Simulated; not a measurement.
# Yb2Pd2As2, r2SCAN: a self-consistent calculation at fixed positions

Program: an electronic-structure code (development build), plane waves with its own PAW datasets. The cell is a known structure type with other elements put in, then strained and with its atoms displaced. It was generated, and needn't be a real material.

## Input

Lengths are in Å, energies in eV and positions fractional. Keys for the starting density, mixing and convergence are left out.

```yaml
crystal:
  lattice:
    - [4.319735, -0.099243, 0.172649]
    - [-2.245814, 3.663224, -0.109499]
    - [0.310046, -0.048056, 7.730416]
  atoms:
    - { symbol: Yb, position: [0.999118, 0.029549, 0.227404] }
    - { symbol: Yb, position: [0.053417, 0.065223, 0.77175] }
    - { symbol: Pd, position: [0.347814, 0.694841, 0.023566] }
    - { symbol: Pd, position: [0.669928, 0.345917, 0.558018] }
    - { symbol: As, position: [0.303872, 0.641279, 0.488007] }
    - { symbol: As, position: [0.7245, 0.38636, 0.975379] }
kpoints:
  mp_grid: { grid: [5, 5, 3], shift: [0.0, 0.0, 0.5] }
magnetization:
  spin_polarized: false
scf:
  occupations: { method: fermi_dirac }
  lower_state_search: standard
hamiltonian:
  pseudopotentials: { kind: paw }
  xc: r2scan
basis:
  ecutwfc: 500
```

## Result

- Free energy: -51318.4599 eV per cell, -8553.0767 eV per atom (its zero depends on the PAW datasets)
- Energy extrapolated to zero smearing: -51318.3113 eV per cell
- Valence electrons: 114
- k-points at the start of the run: 38
- Spin: not polarised

Electrons near each atom are the smooth valence density's integral over a sphere (radii in Å: Yb 1.40, Pd 1.40, As 1.40). The spheres may overlap, only waves up to 11 Å⁻¹ are summed, and the values aren't ionic charges.

| Atom | Electrons |
|---|---|
| Yb 1 | 22.02 |
| Yb 2 | 22.10 |
| Pd 3 | 17.63 |
| Pd 4 | 17.50 |
| As 5 | 14.28 |
| As 6 | 14.47 |

Long-wave Fourier components of the smooth valence density, as the integral over the cell of the density times exp(-iG·r), in electrons:

| h k l | d, Å | Re | Im |
|---|---|---|---|
| 0 0 1 | 7.712 | 6.98 | 4.64 |
| 0 0 2 | 3.856 | 10.1 | -8.07 |
| 1 -1 0 | 3.776 | 10.6 | 3.92 |
| 1 0 0 | 3.626 | 15.6 | -4.60 |
| 0 1 0 | 3.611 | 6.67 | -7.66 |
| 1 -1 1 | 3.496 | 13.0 | 2.20 |
| 1 0 1 | 3.362 | 2.97 | -2.71 |
| 1 -1 -1 | 3.295 | -6.70 | 4.26 |
| 0 1 -1 | 3.282 | -5.07 | 8.41 |
| 0 1 1 | 3.258 | 16.5 | 0.95 |
| 1 0 -1 | 3.205 | 7.04 | 1.40 |
| 1 -1 2 | 2.805 | -51.7 | 0.31 |
| 1 0 2 | 2.727 | -39.6 | 7.45 |
| 0 1 -2 | 2.648 | -46.6 | 11.3 |

This state isn't known to be the ground state.
